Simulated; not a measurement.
# NaVO2, r2SCAN0: a self-consistent calculation at fixed positions

Program: an electronic-structure code (development build), plane waves with its own PAW datasets. The cell is a known structure type with other elements put in, at an estimated volume. It was generated, and needn't be a real material.

## Input

Lengths are in Å, energies in eV and positions fractional. Keys for the starting density, mixing and convergence are left out.

```yaml
crystal:
  lattice:
    - [1.412487, 2.446498, 0.0]
    - [-1.412487, 2.446498, 0.0]
    - [0.0, -1.630999, 5.213918]
  atoms:
    - { symbol: Na, position: [0.0, 0.0, 0.0] }
    - { symbol: V, position: [0.5, 0.5, 0.5], spin: 2.0 }
    - { symbol: O, position: [0.228, 0.228, 0.684] }
    - { symbol: O, position: [0.772, 0.772, 0.316] }
kpoints:
  mp_grid: { grid: [7, 7, 4], shift: [0, 0, 0] }
magnetization:
  spin_polarized: true
scf:
  occupations: { method: fermi_dirac }
hamiltonian:
  pseudopotentials: { kind: paw }
  xc: r2scan0
basis:
  ecutwfc: 500
```

## Result

- Free energy: -5543.9819 eV per cell, -1385.9955 eV per atom (its zero depends on the PAW datasets)
- Energy extrapolated to zero smearing: -5543.9819 eV per cell
- Valence electrons: 34
- k-points at the start of the run: 60
- Spin: collinear
- Total spin moment of the cell: about 2.0 μB

Electrons near each atom are the smooth valence density's integral over a sphere (radii in Å: Na 1.40, V 1.40, O 0.95). The spheres may overlap, only waves up to 11 Å⁻¹ are summed, and the values aren't ionic charges. The spin moments are the program's own, from other spheres that don't overlap.

| Atom | Electrons | Spin moment, μB |
|---|---|---|
| Na 1 | 8.67 | 0.00 |
| V 2 | 14.06 | 1.46 |
| O 3 | 5.98 | 0.05 |
| O 4 | 5.98 | 0.05 |

Long-wave Fourier components of the smooth valence density, as its integral over the cell times exp(-iG·r), in electrons:

| h k l | d, Å | Re | Im |
|---|---|---|---|
| 0 0 1 | 5.214 | -7.48 | 0.00 |
| 0 0 2 | 2.607 | 8.11 | 0.00 |
| 1 1 -1 | 2.417 | 0.17 | 0.00 |
| 0 1 0 | 2.417 | 0.17 | 0.00 |
| 1 0 0 | 2.417 | 0.17 | 0.00 |
| 1 1 0 | 2.335 | 5.47 | 0.00 |
| 0 1 -1 | 2.335 | 5.47 | 0.00 |
| 1 0 -1 | 2.335 | 5.47 | 0.00 |
| 0 1 1 | 2.074 | 17.1 | 0.00 |
| 1 0 1 | 2.074 | 17.1 | 0.00 |
| 1 1 -2 | 2.074 | 17.1 | 0.00 |
| 0 1 -2 | 1.927 | 3.35 | 0.00 |
| 1 0 -2 | 1.927 | 3.35 | 0.00 |
| 1 1 1 | 1.927 | 3.35 | 0.00 |

This state isn't known to be the ground state. A hybrid can settle in a wrong state on a partly filled d or f shell, so these values are doubtful.
